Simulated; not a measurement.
# Zn6Tb2, PBE: a self-consistent calculation at fixed positions

Program: an electronic-structure code (development build), plane waves with its own PAW datasets. The cell is a known structure type with other elements put in, at an estimated volume. It was generated, and needn't be a real material.

## Input

Lengths are in Å, energies in eV and positions fractional. Keys for the starting density, mixing and convergence are left out.

```yaml
crystal:
  lattice:
    - [3.1185809, 4.80980458, 0.0]
    - [3.1185809, -4.80980458, 0.0]
    - [0.0, 0.0, -4.28295754]
  atoms:
    - { symbol: Zn, position: [0.8249, 0.1751, 0.75] }
    - { symbol: Zn, position: [0.1751, 0.8249, 0.25] }
    - { symbol: Tb, position: [0.3679, 0.6321, 0.75], spin: 6.0 }
    - { symbol: Tb, position: [0.6321, 0.3679, 0.25], spin: 6.0 }
    - { symbol: Zn, position: [0.3079, 0.1179, 0.75] }
    - { symbol: Zn, position: [0.6921, 0.8821, 0.25] }
    - { symbol: Zn, position: [0.1179, 0.3079, 0.25] }
    - { symbol: Zn, position: [0.8821, 0.6921, 0.75] }
kpoints:
  mp_grid: { grid: [4, 4, 4], shift: [0.0, 0.0, 0.0] }
magnetization:
  spin_polarized: true
scf:
  occupations: { method: fermi_dirac }
hamiltonian:
  pseudopotentials: { kind: paw }
  xc: pbe
basis:
  ecutwfc: 420
```

## Result

- Free energy: -39802.8813 eV per cell, -4975.3602 eV per atom (its zero depends on the PAW datasets)
- Energy extrapolated to zero smearing: -39802.6692 eV per cell
- Valence electrons: 110
- k-points at the start of the run: 36 (the crystal's symmetry wasn't imposed)
- Spin: collinear
- Total spin moment of the cell: about 12.2 μB

Electrons near each atom are the smooth valence density's integral over a sphere (radii in Å: Zn 1.40, Tb 1.40). The spheres may overlap, only waves up to 11 Å⁻¹ are summed, and the values aren't ionic charges. The spin moments are the program's own, from other spheres that don't overlap.

| Atom | Electrons | Spin moment, μB |
|---|---|---|
| Zn 1 | 11.43 | 0.00 |
| Zn 2 | 11.43 | 0.00 |
| Tb 3 | 16.95 | 5.96 |
| Tb 4 | 16.95 | 5.96 |
| Zn 5 | 11.51 | 0.00 |
| Zn 6 | 11.50 | 0.00 |
| Zn 7 | 11.51 | 0.00 |
| Zn 8 | 11.50 | 0.00 |

Long-wave Fourier components of the smooth valence density, as the integral over the cell of the density times exp(-iG·r), in electrons:

| h k l | d, Å | Re | Im |
|---|---|---|---|
| 0 1 0 | 5.233 | -3.69 | 0.00 |
| 1 0 0 | 5.233 | -3.69 | 0.00 |
| 1 -1 0 | 4.810 | 0.30 | 0.00 |
| 0 1 1 | 3.314 | -7.05 | 0.00 |
| 0 1 -1 | 3.314 | 7.05 | 0.00 |
| 1 0 1 | 3.314 | 7.05 | 0.00 |
| 1 0 -1 | 3.314 | -7.05 | 0.00 |
| 1 -1 1 | 3.199 | -5.63 | 0.00 |
| 1 -1 -1 | 3.199 | 5.63 | 0.00 |
| 1 1 0 | 3.119 | 10.1 | 0.00 |
| 1 -2 0 | 2.852 | -0.36 | 0.00 |
| 2 -1 0 | 2.852 | -0.36 | 0.00 |
| 0 2 0 | 2.617 | -21.3 | 0.00 |
| 2 0 0 | 2.617 | -21.3 | 0.00 |

This state isn't known to be the ground state. An open f shell has many self-consistent states, and a run often ends in a higher one.
